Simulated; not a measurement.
# Ta4, r2SCANh: a self-consistent calculation at fixed positions

Program: an electronic-structure code (development build), plane waves with its own PAW datasets. The cell is a known structure type with other elements put in, then strained and with its atoms displaced. It was generated, and needn't be a real material.

## Input

Lengths are in Å, energies in eV and positions fractional. Keys for the starting density, mixing and convergence are left out.

```yaml
crystal:
  lattice:
    - [1.496669, 2.56636, 0.006097]
    - [-1.486652, 2.560576, -0.00211]
    - [0.026576, 0.007454, 9.550625]
  atoms:
    - { symbol: Ta, position: [0.979942, 0.97101, 0.018417] }
    - { symbol: Ta, position: [0.955942, 0.993711, 0.50961] }
    - { symbol: Ta, position: [0.294779, 0.363659, 0.760157] }
    - { symbol: Ta, position: [0.619325, 0.649765, 0.238369] }
kpoints:
  mp_grid: { grid: [5, 6, 1], shift: [0, 0, 0] }
magnetization:
  spin_polarized: false
scf:
  occupations: { method: cold, width: 0.011 }
hamiltonian:
  pseudopotentials: { kind: paw }
  xc: r2scanh
basis:
  ecutwfc: 500
```

## Result

The hybrid ran on the mesh above. Its free energy and density were then corrected to a 7×7×2 mesh, by adding the change that an r2SCAN run showed between the two meshes.

- Free energy: -39768.6436 eV per cell, -9942.1609 eV per atom (its zero depends on the PAW datasets)
- Valence electrons: 52
- k-points at the start of the run: 16
- Spin: not polarised

Electrons near each atom are the smooth valence density's integral over a sphere (radii in Å: Ta 1.40). The spheres may overlap, only waves up to 11 Å⁻¹ are summed, and the values aren't ionic charges.

| Atom | Electrons |
|---|---|
| Ta 1 | 11.45 |
| Ta 2 | 11.20 |
| Ta 3 | 11.25 |
| Ta 4 | 11.40 |

Long-wave Fourier components of the smooth valence density, as its integral over the cell times exp(-iG·r), in electrons:

| h k l | d, Å | Re | Im |
|---|---|---|---|
| 0 0 1 | 9.550 | 1.59 | -0.65 |
| 0 0 2 | 4.775 | -0.16 | -3.60 |
| 0 0 3 | 3.183 | -3.16 | -1.17 |
| 1 0 0 | 2.583 | 5.07 | 0.68 |
| 0 1 0 | 2.574 | 3.98 | 1.48 |
| 1 1 0 | 2.563 | 6.61 | 2.42 |
| 1 0 1 | 2.497 | 8.13 | 1.22 |
| 1 0 -1 | 2.490 | -8.50 | -2.79 |
| 0 1 -1 | 2.488 | -8.49 | 1.38 |
| 0 1 1 | 2.483 | 7.46 | 0.19 |
| 1 1 1 | 2.477 | -9.31 | -2.54 |
| 1 1 -1 | 2.475 | 8.91 | 2.25 |
| 0 0 4 | 2.388 | 17.8 | -3.08 |
| 1 0 2 | 2.277 | 13.9 | 1.71 |

This state isn't known to be the ground state.
